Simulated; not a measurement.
# H6Ni2, PBE: a self-consistent calculation at fixed positions

Program: an electronic-structure code (development build), plane waves with its own PAW datasets. The cell is a known structure type with other elements put in, then strained and with its atoms displaced. It was generated, and needn't be a real material.

## Input

Lengths are in Å, energies in eV and positions fractional. Keys for the starting density, mixing and convergence are left out.

```yaml
crystal:
  lattice:
    - [3.821883, 0.025267, 0.0146]
    - [0.025267, 3.93815, 0.011836]
    - [0.0146, 0.011836, 3.835771]
  atoms:
    - { symbol: H, position: [0.253373, 0.027169, 0.421414] }
    - { symbol: H, position: [0.509214, 0.7419, 0.997039] }
    - { symbol: H, position: [0.732079, 0.000483, 0.522797] }
    - { symbol: H, position: [0.530844, 0.243185, 0.038591] }
    - { symbol: H, position: [0.024277, 0.507032, 0.732027] }
    - { symbol: H, position: [0.974328, 0.4283, 0.229501] }
    - { symbol: Ni, position: [0.997075, 0.988688, 0.969479] }
    - { symbol: Ni, position: [0.472608, 0.455713, 0.47743] }
kpoints:
  mp_grid: { grid: [5, 5, 5], shift: [0.0, 0.5, 0.5] }
magnetization:
  spin_polarized: false
scf:
  occupations: { method: methfessel_paxton, width: 0.0135 }
  lower_state_search: "off"
hamiltonian:
  pseudopotentials: { kind: paw }
  xc: pbe
basis:
  ecutwfc: 420
```

## Result

- Free energy: -11768.1479 eV per cell, -1471.0185 eV per atom (its zero depends on the PAW datasets)
- Energy extrapolated to zero smearing: -11768.1479 eV per cell
- Valence electrons: 42
- k-points at the start of the run: 63
- Spin: not polarised

Electrons near each atom are the smooth valence density's integral over a sphere (radii in Å: H 0.66, Ni 1.38). The spheres may overlap, only waves up to 11 Å⁻¹ are summed, and the values aren't ionic charges.

| Atom | Electrons |
|---|---|
| H 1 | 0.53 |
| H 2 | 0.51 |
| H 3 | 0.52 |
| H 4 | 0.52 |
| H 5 | 0.53 |
| H 6 | 0.51 |
| Ni 7 | 17.19 |
| Ni 8 | 17.23 |

Long-wave Fourier components of the smooth valence density, as its integral over the cell times exp(-iG·r), in electrons:

| h k l | d, Å | Re | Im |
|---|---|---|---|
| 0 1 0 | 3.938 | 0.62 | -3.52 |
| 0 0 1 | 3.836 | -0.03 | 0.33 |
| 1 0 0 | 3.822 | 0.13 | -2.10 |
| 1 1 0 | 2.760 | 23.5 | 6.67 |
| 0 1 1 | 2.756 | 22.8 | 8.55 |
| 0 1 -1 | 2.739 | 25.1 | 0.55 |
| 1 -1 0 | 2.725 | 24.6 | -1.78 |
| 1 0 1 | 2.717 | 23.7 | 6.97 |
| 1 0 -1 | 2.697 | 24.6 | -1.85 |
| 1 1 1 | 2.251 | 1.21 | -3.47 |
| 1 1 -1 | 2.230 | 1.19 | -4.70 |
| 1 -1 1 | 2.223 | -0.48 | 1.13 |
| 1 -1 -1 | 2.220 | 0.29 | 0.15 |
| 0 2 0 | 1.969 | 19.6 | 6.99 |

This state isn't known to be the ground state.
